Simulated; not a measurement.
# Fe2O6Bi2, r2SCAN: a self-consistent calculation at fixed positions

Program: an electronic-structure code (development build), plane waves with its own PAW datasets. The cell matches entry 1531017 of the Crystallography Open Database, at 0.974 times its volume per atom.

## Input

Lengths are in Å, energies in eV and positions fractional. Keys for the starting density, mixing and convergence are left out.

```yaml
crystal:
  lattice:
    - [7.83428678, 0.0, 0.0]
    - [0.02734666, 3.91704427, 0.0]
    - [0.02734666, 0.02715833, 3.91695506]
  atoms:
    - { symbol: Fe, position: [0.25, 0.5, 0.5], spin: 4.0 }
    - { symbol: Fe, position: [0.75, 0.5, 0.5], spin: -4.0 }
    - { symbol: O, position: [0.0, 0.5, 0.5] }
    - { symbol: O, position: [0.5, 0.5, 0.5] }
    - { symbol: O, position: [0.25, 0.0, 0.5] }
    - { symbol: O, position: [0.75, 0.0, 0.5] }
    - { symbol: O, position: [0.25, 0.5, 0.0] }
    - { symbol: O, position: [0.75, 0.5, 0.0] }
    - { symbol: Bi, position: [0.0, 0.0, 0.0] }
    - { symbol: Bi, position: [0.5, 0.0, 0.0] }
kpoints:
  mp_grid: { grid: [3, 5, 5], shift: [0.0, 0.0, 0.0] }
magnetization:
  spin_polarized: true
scf:
  occupations: { method: tetrahedron }
hamiltonian:
  pseudopotentials: { kind: paw }
  xc: r2scan
basis:
  ecutwfc: 500
```

## Result

- Free energy: -37201.9901 eV per cell, -3720.1990 eV per atom (its zero depends on the PAW datasets)
- Valence electrons: 98
- k-points at the start of the run: 24
- Spin: collinear
- Total spin moment of the cell: about 0.0 μB

Electrons near each atom are the smooth valence density's integral over a sphere (radii in Å: Fe 1.40, O 0.95, Bi 1.40). The spheres may overlap, only waves up to 11 Å⁻¹ are summed, and the values aren't ionic charges. The spin moments are the program's own, from other spheres that don't overlap.

| Atom | Electrons | Spin moment, μB |
|---|---|---|
| Fe 1 | 16.29 | 3.81 |
| Fe 2 | 16.29 | -3.81 |
| O 3 | 5.70 | 0.00 |
| O 4 | 5.70 | 0.00 |
| O 5 | 5.70 | 0.18 |
| O 6 | 5.70 | -0.18 |
| O 7 | 5.70 | 0.18 |
| O 8 | 5.70 | -0.18 |
| Bi 9 | 12.31 | 0.00 |
| Bi 10 | 12.31 | 0.00 |

Long-wave Fourier components of the smooth valence density, as the integral over the cell of the density times exp(-iG·r), in electrons:

| h k l | d, Å | Re | Im |
|---|---|---|---|
| 2 0 0 | 3.917 | -16.1 | 0.00 |
| 0 0 1 | 3.917 | -16.1 | 0.00 |
| 0 1 0 | 3.917 | -16.1 | 0.00 |
| 0 1 1 | 2.779 | 27.2 | 0.00 |
| 2 0 1 | 2.779 | 27.1 | 0.00 |
| 2 1 0 | 2.779 | 27.1 | 0.00 |
| 2 0 -1 | 2.760 | 27.0 | 0.00 |
| 2 -1 0 | 2.760 | 27.0 | 0.00 |
| 0 1 -1 | 2.760 | 27.0 | 0.00 |
| 2 1 1 | 2.277 | 13.9 | 0.00 |
| 2 -1 -1 | 2.256 | 13.6 | 0.00 |
| 2 1 -1 | 2.256 | 13.6 | 0.00 |
| 2 -1 1 | 2.256 | 13.6 | 0.00 |
| 4 0 0 | 1.958 | 42.6 | 0.00 |

This state isn't known to be the ground state.
